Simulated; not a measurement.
# Fe2Sb2, r2SCAN +U: a self-consistent calculation at fixed positions

Program: an electronic-structure code (development build), plane waves with its own PAW datasets. The cell is a known structure type with other elements put in, at an estimated volume. It was generated, and needn't be a real material.

## Input

Lengths are in Å, energies in eV and positions fractional. Keys for the starting density, mixing and convergence are left out.

```yaml
crystal:
  lattice:
    - [5.59550496, 2.79775248, 2.79775248]
    - [2.79775248, 5.59550496, 2.79775248]
    - [2.79775248, 2.79775248, 5.59550496]
  atoms:
    - { symbol: Fe, position: [0.0, 0.0, 0.0], spin: 5.0 }
    - { symbol: Fe, position: [0.5, 0.5, 0.5], spin: 5.0 }
    - { symbol: Sb, position: [0.25, 0.25, 0.25] }
    - { symbol: Sb, position: [0.75, 0.75, 0.75] }
kpoints:
  mp_grid: { grid: [5, 5, 5], shift: [0.0, 0.0, 0.0] }
magnetization:
  spin_polarized: true
scf:
  occupations: { method: gaussian, width: 0.0394 }
hamiltonian:
  pseudopotentials: { kind: paw }
  xc: r2scan
  hubbard:
    projectors: all-electron-ortho-atomic
    sites: [{ species: Fe, l: d, u_eff: 5.97 }]
basis:
  ecutwfc: 500
```

## Result

- Free energy: -21964.8547 eV per cell, -5491.2137 eV per atom (its zero depends on the PAW datasets)
- Energy extrapolated to zero smearing: -21964.8531 eV per cell
- Valence electrons: 62
- k-points at the start of the run: 63 (the crystal's symmetry wasn't imposed)
- Spin: collinear
- Total spin moment of the cell: about 6.5 μB

Electrons near each atom are the smooth valence density's integral over a sphere (radii in Å: Fe 1.40, Sb 1.40). The spheres may overlap, only waves up to 11 Å⁻¹ are summed, and the values aren't ionic charges. The spin moments are the program's own, from other spheres that don't overlap.

| Atom | Electrons | Spin moment, μB |
|---|---|---|
| Fe 1 | 15.09 | 3.54 |
| Fe 2 | 15.09 | 3.54 |
| Sb 3 | 13.21 | -0.22 |
| Sb 4 | 13.21 | -0.22 |

Long-wave Fourier components of the smooth valence density, as its integral over the cell times exp(-iG·r), in electrons:

| h k l | d, Å | Re | Im |
|---|---|---|---|
| 0 1 0 | 3.374 | 0.05 | 0.00 |
| 1 0 0 | 3.374 | -0.05 | 0.00 |
| 2 2 2 | 3.231 | 4.64 | 0.00 |
| 1 0 1 | 3.231 | 4.66 | 0.00 |
| 1 1 0 | 3.231 | 4.66 | 0.00 |
| 0 1 1 | 3.231 | 4.66 | 0.00 |
| 1 1 2 | 2.798 | 38.3 | 0.00 |
| 1 2 1 | 2.798 | 38.4 | 0.00 |
| 2 1 1 | 2.798 | 38.4 | 0.00 |
| 1 2 2 | 2.567 | 0.03 | 0.00 |
| 2 1 2 | 2.567 | -0.03 | 0.00 |
| 2 3 2 | 2.154 | 0.18 | 0.00 |
| 3 2 2 | 2.154 | -0.18 | 0.00 |
| 0 1 -1 | 1.978 | 28.2 | 0.00 |

This state isn't known to be the ground state.
